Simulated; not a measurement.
# As6Ga6, PBE: a self-consistent calculation at fixed positions

Program: an electronic-structure code (development build), plane waves with its own PAW datasets. The cell is a slab in vacuum. It was generated, and needn't be a real material.

## Input

Lengths are in Å, energies in eV and positions fractional. Keys for the starting density, mixing and convergence are left out.

```yaml
crystal:
  lattice:
    - [3.779693, 0.0, 0.0]
    - [-1.873317, -7.958975, 0.0]
    - [0.0, 0.0, 17.95659]
  atoms:
    - { symbol: As, position: [0.372706, 0.707354, 0.355488] }
    - { symbol: As, position: [0.532077, 0.999216, 0.178189] }
    - { symbol: As, position: [0.182229, 0.304595, 0.021673] }
    - { symbol: As, position: [0.712105, 0.375534, 0.498192] }
    - { symbol: Ga, position: [0.6876, 0.285337, 0.372885] }
    - { symbol: Ga, position: [0.238276, 0.405958, 0.157465] }
    - { symbol: Ga, position: [0.369031, 0.595009, 0.469004] }
    - { symbol: Ga, position: [0.604679, 0.102676, 0.034738] }
    - { symbol: As, position: [0.06769, 0.11995, 0.346221] }
    - { symbol: As, position: [0.802226, 0.592435, 0.165002] }
    - { symbol: Ga, position: [0.774728, 0.543, 0.319303] }
    - { symbol: Ga, position: [0.084934, 0.152682, 0.216941] }
kpoints:
  mp_grid: { grid: [5, 3, 1], shift: [0.0, 0.5, 0.0] }
magnetization:
  spin_polarized: false
scf:
  occupations: { method: fermi_dirac }
  lower_state_search: "off"
hamiltonian:
  pseudopotentials: { kind: paw }
  xc: pbe
basis:
  ecutwfc: 420
```

## Result

- Free energy: -51831.1866 eV per cell, -4319.2656 eV per atom (its zero depends on the PAW datasets)
- Energy extrapolated to zero smearing: -51831.0861 eV per cell
- Valence electrons: 168
- k-points at the start of the run: 8
- Spin: not polarised

Electrons near each atom are the smooth valence density's integral over a sphere (radii in Å: As 1.40, Ga 1.40). The spheres may overlap, only waves up to 11 Å⁻¹ are summed, and the values aren't ionic charges.

| Atom | Electrons |
|---|---|
| As 1 | 14.23 |
| As 2 | 14.04 |
| As 3 | 13.96 |
| As 4 | 13.94 |
| Ga 5 | 12.49 |
| Ga 6 | 12.29 |
| Ga 7 | 12.03 |
| Ga 8 | 11.85 |
| As 9 | 14.20 |
| As 10 | 13.94 |
| Ga 11 | 12.22 |
| Ga 12 | 12.48 |

Long-wave Fourier components of the smooth valence density, as its integral over the cell times exp(-iG·r), in electrons:

| h k l | d, Å | Re | Im |
|---|---|---|---|
| 0 0 1 | 17.957 | -8.40 | -101 |
| 0 0 2 | 8.978 | 1.78 | 4.90 |
| 0 1 0 | 7.959 | -23.8 | -37.4 |
| 0 1 1 | 7.276 | 10.1 | -7.98 |
| 0 1 -1 | 7.276 | 37.0 | -21.2 |
| 0 0 3 | 5.986 | -1.25 | -22.8 |
| 0 1 2 | 5.956 | -21.8 | -22.4 |
| 0 1 -2 | 5.956 | -7.91 | -9.18 |
| 0 1 3 | 4.784 | 12.6 | -0.97 |
| 0 1 -3 | 4.784 | 21.1 | -19.6 |
| 0 0 4 | 4.489 | -5.11 | 6.56 |
| 0 2 0 | 3.979 | 4.58 | -29.6 |
| 0 1 4 | 3.910 | -6.79 | -20.8 |
| 0 1 -4 | 3.910 | 7.22 | -13.3 |

This state isn't known to be the ground state.
